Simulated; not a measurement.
# Ga4YLiMg6Au2, r2SCAN: a self-consistent calculation at fixed positions

Program: an electronic-structure code (development build), plane waves with its own PAW datasets. The cell is a stack of two films. It was generated, and needn't be a real material.

## Input

Lengths are in Å, energies in eV and positions fractional. Keys for the starting density, mixing and convergence are left out.

```yaml
crystal:
  lattice:
    - [4.409776, -0.021562, -0.024754]
    - [-2.223561, 3.875639, -0.007624]
    - [-0.08778, -0.081897, 15.88678]
  atoms:
    - { symbol: Ga, position: [0.860619, 0.77044, 0.048794] }
    - { symbol: Ga, position: [0.856535, 0.75939, 0.264629] }
    - { symbol: Ga, position: [0.523787, 0.097105, 0.077058] }
    - { symbol: Ga, position: [0.514687, 0.101634, 0.236934] }
    - { symbol: "Y", position: [0.198956, 0.439029, 0.358182] }
    - { symbol: Li, position: [0.20207, 0.448085, 0.155602] }
    - { symbol: Mg, position: [0.191082, 0.367165, 0.93106] }
    - { symbol: Mg, position: [0.528813, 0.035359, 0.64827] }
    - { symbol: Mg, position: [0.20373, 0.381205, 0.554502] }
    - { symbol: Mg, position: [0.523374, 0.038383, 0.836883] }
    - { symbol: Au, position: [0.87744, 0.72125, 0.744203] }
    - { symbol: Au, position: [0.87252, 0.702054, 0.455334] }
    - { symbol: Mg, position: [0.190962, 0.372493, 0.742485] }
    - { symbol: Mg, position: [0.539477, 0.029138, 0.461543] }
kpoints:
  mp_grid: { grid: [5, 5, 2], shift: [0.5, 0.5, 0.0] }
magnetization:
  spin_polarized: false
scf:
  occupations: { method: fermi_dirac }
  lower_state_search: "off"
hamiltonian:
  pseudopotentials: { kind: paw }
  xc: r2scan
basis:
  ecutwfc: 500
```

## Result

- Free energy: -57113.8903 eV per cell, -4079.5636 eV per atom (its zero depends on the PAW datasets)
- Energy extrapolated to zero smearing: -57113.8059 eV per cell
- Valence electrons: 164
- k-points at the start of the run: 26
- Spin: not polarised

Electrons near each atom are the smooth valence density's integral over a sphere (radii in Å: Ga 1.40, Y 1.40, Li 1.40, Mg 1.40, Au 1.40). The spheres may overlap, only waves up to 11 Å⁻¹ are summed, and the values aren't ionic charges.

| Atom | Electrons |
|---|---|
| Ga 1 | 11.97 |
| Ga 2 | 12.13 |
| Ga 3 | 12.07 |
| Ga 4 | 12.15 |
| Y 5 | 9.03 |
| Li 6 | 2.63 |
| Mg 7 | 8.77 |
| Mg 8 | 8.96 |
| Mg 9 | 8.98 |
| Mg 10 | 8.93 |
| Au 11 | 17.99 |
| Au 12 | 18.09 |
| Mg 13 | 9.33 |
| Mg 14 | 9.41 |

Long-wave Fourier components of the smooth valence density, as its integral over the cell times exp(-iG·r), in electrons:

| h k l | d, Å | Re | Im |
|---|---|---|---|
| 0 0 1 | 15.885 | -11.4 | -1.36 |
| 0 0 2 | 7.943 | -7.59 | 2.21 |
| 0 0 3 | 5.295 | -3.36 | -25.9 |
| 0 0 4 | 3.971 | 33.4 | -0.29 |
| 0 1 0 | 3.865 | 10.2 | 10.8 |
| 1 -1 0 | 3.846 | 0.87 | -15.9 |
| 1 0 0 | 3.814 | 0.00 | 12.3 |
| 0 1 -1 | 3.764 | 4.62 | -0.75 |
| 0 1 1 | 3.746 | 13.2 | -14.4 |
| 1 -1 -1 | 3.742 | 10.9 | -3.71 |
| 1 -1 1 | 3.734 | -11.4 | 1.20 |
| 1 0 -1 | 3.721 | -16.1 | -5.84 |
| 1 0 1 | 3.696 | 3.27 | 5.32 |
| 0 1 -2 | 3.489 | 1.76 | 8.54 |

This state isn't known to be the ground state.
